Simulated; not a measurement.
# Sc2Fe2O6Be, r2SCAN: a self-consistent calculation at fixed positions

Program: an electronic-structure code (development build), plane waves with its own PAW datasets. The cell is a crystal's, with a point defect. It was generated, and needn't be a real material.

## Input

Lengths are in Å, energies in eV and positions fractional. Keys for the starting density, mixing and convergence are left out.

```yaml
crystal:
  lattice:
    - [2.748526, 4.552921, 9.6e-05]
    - [-2.699583, 4.524663, 0.043771]
    - [-0.055356, -3.003218, 4.733852]
  atoms:
    - { symbol: Sc, position: [0.193547, 0.204316, 0.624788] }
    - { symbol: Sc, position: [0.705749, 0.706229, 0.130103] }
    - { symbol: Fe, position: [0.0089, 0.989604, 0.998276] }
    - { symbol: Fe, position: [0.506401, 0.509603, 0.504033] }
    - { symbol: O, position: [0.112919, 0.405646, 0.324631] }
    - { symbol: O, position: [0.796966, 0.124898, 0.309715] }
    - { symbol: O, position: [0.40186, 0.796212, 0.311121] }
    - { symbol: O, position: [0.295318, 0.890139, 0.812464] }
    - { symbol: O, position: [0.900378, 0.629541, 0.812057] }
    - { symbol: O, position: [0.612766, 0.301727, 0.818975] }
    - { symbol: Be, position: [0.685287, 0.838824, 0.576301] }
kpoints:
  mp_grid: { grid: [4, 4, 4], shift: [0.5, 0.5, 0.5] }
magnetization:
  spin_polarized: false
scf:
  occupations: { method: gaussian, width: 0.1851 }
  lower_state_search: "off"
hamiltonian:
  pseudopotentials: { kind: paw }
  xc: r2scan
total_charge: 1
basis:
  ecutwfc: 500
```

## Result

- Free energy: -16775.1538 eV per cell, -1525.0140 eV per atom (its zero depends on the PAW datasets)
- Energy extrapolated to zero smearing: -16775.0782 eV per cell
- Valence electrons: 91
- k-points at the start of the run: 32
- Spin: not polarised

Electrons near each atom are the smooth valence density's integral over a sphere (radii in Å: Sc 1.40, Fe 1.40, O 0.95, Be 1.31). The spheres may overlap, only waves up to 11 Å⁻¹ are summed, and the values aren't ionic charges.

| Atom | Electrons |
|---|---|
| Sc 1 | 9.79 |
| Sc 2 | 9.81 |
| Fe 3 | 15.79 |
| Fe 4 | 15.70 |
| O 5 | 5.64 |
| O 6 | 5.65 |
| O 7 | 5.81 |
| O 8 | 5.67 |
| O 9 | 5.74 |
| O 10 | 5.64 |
| Be 11 | 3.23 |

Long-wave Fourier components of the smooth valence density, as its integral over the cell times exp(-iG·r), in electrons:

| h k l | d, Å | Re | Im |
|---|---|---|---|
| 0 0 1 | 4.748 | -1.21 | 0.82 |
| 1 0 0 | 4.445 | 0.20 | 0.90 |
| 0 1 0 | 4.444 | 0.23 | 3.03 |
| 1 1 -1 | 4.312 | 1.84 | 1.63 |
| 1 0 -1 | 3.935 | 13.6 | 8.60 |
| 0 1 -1 | 3.860 | 15.2 | 9.82 |
| 1 1 0 | 3.844 | 14.7 | -12.3 |
| 0 1 1 | 2.853 | 24.2 | 9.62 |
| 1 0 1 | 2.825 | 24.1 | 8.57 |
| 1 1 -2 | 2.788 | 24.9 | -9.79 |
| 1 -1 0 | 2.724 | 21.0 | -0.42 |
| 2 1 -1 | 2.657 | 19.7 | 0.22 |
| 1 2 -1 | 2.633 | 20.6 | 1.06 |
| 1 0 -2 | 2.445 | -0.36 | -1.22 |

This state isn't known to be the ground state.
